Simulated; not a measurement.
# K4CsP2, BLYP: a self-consistent calculation at fixed positions

Program: an electronic-structure code (development build), plane waves with its own PAW datasets. The cell is a known structure type with other elements put in, at an estimated volume. It was generated, and needn't be a real material.

## Input

Lengths are in Å, energies in eV and positions fractional. Keys for the starting density, mixing and convergence are left out.

```yaml
crystal:
  lattice:
    - [5.907943, 0.0, 0.0]
    - [-2.953971, 5.116434, 0.0]
    - [0.0, -3.410952, 10.006614]
  atoms:
    - { symbol: K, position: [0.2075, 0.415, 0.6225] }
    - { symbol: K, position: [0.7925, 0.585, 0.3775] }
    - { symbol: Cs, position: [0.0, 0.0, 0.0] }
    - { symbol: P, position: [0.0933, 0.1866, 0.2799] }
    - { symbol: P, position: [0.9067, 0.8134, 0.7201] }
    - { symbol: K, position: [0.4019, 0.8038, 0.2057] }
    - { symbol: K, position: [0.5981, 0.1962, 0.7943] }
kpoints:
  mp_grid: { grid: [4, 4, 2], shift: [0.0, 0.5, 0.5] }
magnetization:
  spin_polarized: false
scf:
  occupations: { method: fermi_dirac }
  lower_state_search: "off"
hamiltonian:
  pseudopotentials: { kind: paw }
  xc: blyp
basis:
  ecutwfc: 420
```

## Result

- Free energy: -13383.6427 eV per cell, -1911.9490 eV per atom (its zero depends on the PAW datasets)
- Energy extrapolated to zero smearing: -13383.5815 eV per cell
- Valence electrons: 55
- k-points at the start of the run: 10
- Spin: not polarised

Electrons near each atom are the smooth valence density's integral over a sphere (radii in Å: K 1.40, Cs 1.40, P 1.39). The spheres may overlap, only waves up to 11 Å⁻¹ are summed, and the values aren't ionic charges.

| Atom | Electrons |
|---|---|
| K 1 | 7.82 |
| K 2 | 7.82 |
| Cs 3 | 6.77 |
| P 4 | 4.26 |
| P 5 | 4.26 |
| K 6 | 7.83 |
| K 7 | 7.83 |

Long-wave Fourier components of the smooth valence density, as its integral over the cell times exp(-iG·r), in electrons:

| h k l | d, Å | Re | Im |
|---|---|---|---|
| 0 0 1 | 10.007 | -1.32 | 0.00 |
| 0 1 -1 | 5.044 | 4.62 | 0.00 |
| 1 0 0 | 5.044 | 4.62 | 0.00 |
| 1 -1 0 | 5.044 | 4.62 | 0.00 |
| 0 0 2 | 5.003 | -13.0 | 0.00 |
| 0 1 0 | 4.843 | 1.26 | 0.00 |
| 1 -1 1 | 4.843 | 1.27 | 0.00 |
| 1 0 -1 | 4.843 | 1.27 | 0.00 |
| 0 1 -2 | 4.228 | -3.35 | 0.00 |
| 1 0 1 | 4.228 | -3.34 | 0.00 |
| 1 -1 -1 | 4.228 | -3.34 | 0.00 |
| 0 1 1 | 3.894 | 22.9 | 0.00 |
| 1 0 -2 | 3.894 | 23.0 | 0.00 |
| 1 -1 2 | 3.894 | 23.0 | 0.00 |

This state isn't known to be the ground state.
